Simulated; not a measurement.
# Co2NiC6N6, PBE: a self-consistent calculation at fixed positions

Program: an electronic-structure code (development build), plane waves with its own PAW datasets. The cell is a known structure type with other elements put in, then strained and with its atoms displaced. It was generated, and needn't be a real material.

## Input

Lengths are in Å, energies in eV and positions fractional. Keys for the starting density, mixing and convergence are left out.

```yaml
crystal:
  lattice:
    - [0.105171, 5.207645, 5.020467]
    - [5.085907, 0.207994, 4.917644]
    - [5.181162, 5.200077, 0.11274]
  atoms:
    - { symbol: Co, position: [0.502683, 0.496082, 0.505513] }
    - { symbol: Co, position: [0.253944, 0.244975, 0.247821] }
    - { symbol: Ni, position: [0.001276, 0.99497, 0.008731] }
    - { symbol: C, position: [0.810637, 0.188924, 0.192086] }
    - { symbol: C, position: [0.812887, 0.186181, 0.8104] }
    - { symbol: C, position: [0.187974, 0.813525, 0.814523] }
    - { symbol: C, position: [0.187578, 0.809875, 0.186579] }
    - { symbol: C, position: [0.807222, 0.804251, 0.187568] }
    - { symbol: C, position: [0.19254, 0.195466, 0.805663] }
    - { symbol: "N", position: [0.692511, 0.316965, 0.306746] }
    - { symbol: "N", position: [0.688547, 0.312351, 0.687448] }
    - { symbol: "N", position: [0.308108, 0.690461, 0.692139] }
    - { symbol: "N", position: [0.318735, 0.687962, 0.313066] }
    - { symbol: "N", position: [0.690219, 0.686396, 0.315452] }
    - { symbol: "N", position: [0.311627, 0.304671, 0.693025] }
kpoints:
  mp_grid: { grid: [3, 3, 3], shift: [0.0, 0.5, 0.0] }
magnetization:
  spin_polarized: false
scf:
  occupations: { method: fermi_dirac }
  lower_state_search: "off"
hamiltonian:
  pseudopotentials: { kind: paw }
  xc: pbe
basis:
  ecutwfc: 420
```

## Result

- Free energy: -19887.0576 eV per cell, -1325.8038 eV per atom (its zero depends on the PAW datasets)
- Energy extrapolated to zero smearing: -19886.7370 eV per cell
- Valence electrons: 106
- k-points at the start of the run: 14
- Spin: not polarised

Electrons near each atom are the smooth valence density's integral over a sphere (radii in Å: Co 1.39, Ni 1.38, C 1.06, N 1.02). The spheres may overlap, only waves up to 11 Å⁻¹ are summed, and the values aren't ionic charges.

| Atom | Electrons |
|---|---|
| Co 1 | 18.06 |
| Co 2 | 15.69 |
| Ni 3 | 19.05 |
| C 4 | 4.32 |
| C 5 | 4.20 |
| C 6 | 4.28 |
| C 7 | 4.09 |
| C 8 | 4.65 |
| C 9 | 4.76 |
| N 10 | 5.18 |
| N 11 | 5.15 |
| N 12 | 5.14 |
| N 13 | 5.00 |
| N 14 | 5.41 |
| N 15 | 5.48 |

Long-wave Fourier components of the smooth valence density, as its integral over the cell times exp(-iG·r), in electrons:

| h k l | d, Å | Re | Im |
|---|---|---|---|
| 1 1 1 | 5.969 | -2.16 | 15.4 |
| 1 0 0 | 5.811 | -1.89 | -15.0 |
| 0 0 1 | 5.791 | -1.16 | -15.5 |
| 0 1 0 | 5.651 | -1.20 | -15.0 |
| 1 0 1 | 5.093 | 35.7 | -1.73 |
| 0 1 1 | 5.078 | 35.4 | -0.68 |
| 1 1 0 | 4.909 | 34.7 | -0.13 |
| 1 1 2 | 3.669 | 36.4 | -1.34 |
| 2 1 1 | 3.613 | 36.0 | -1.36 |
| 1 2 1 | 3.531 | 35.4 | 0.77 |
| 1 0 -1 | 3.528 | 35.3 | 0.09 |
| 1 -1 0 | 3.527 | 36.0 | -2.14 |
| 0 1 -1 | 3.461 | 35.3 | 1.91 |
| 2 1 2 | 3.132 | 1.55 | -13.5 |

This state isn't known to be the ground state.
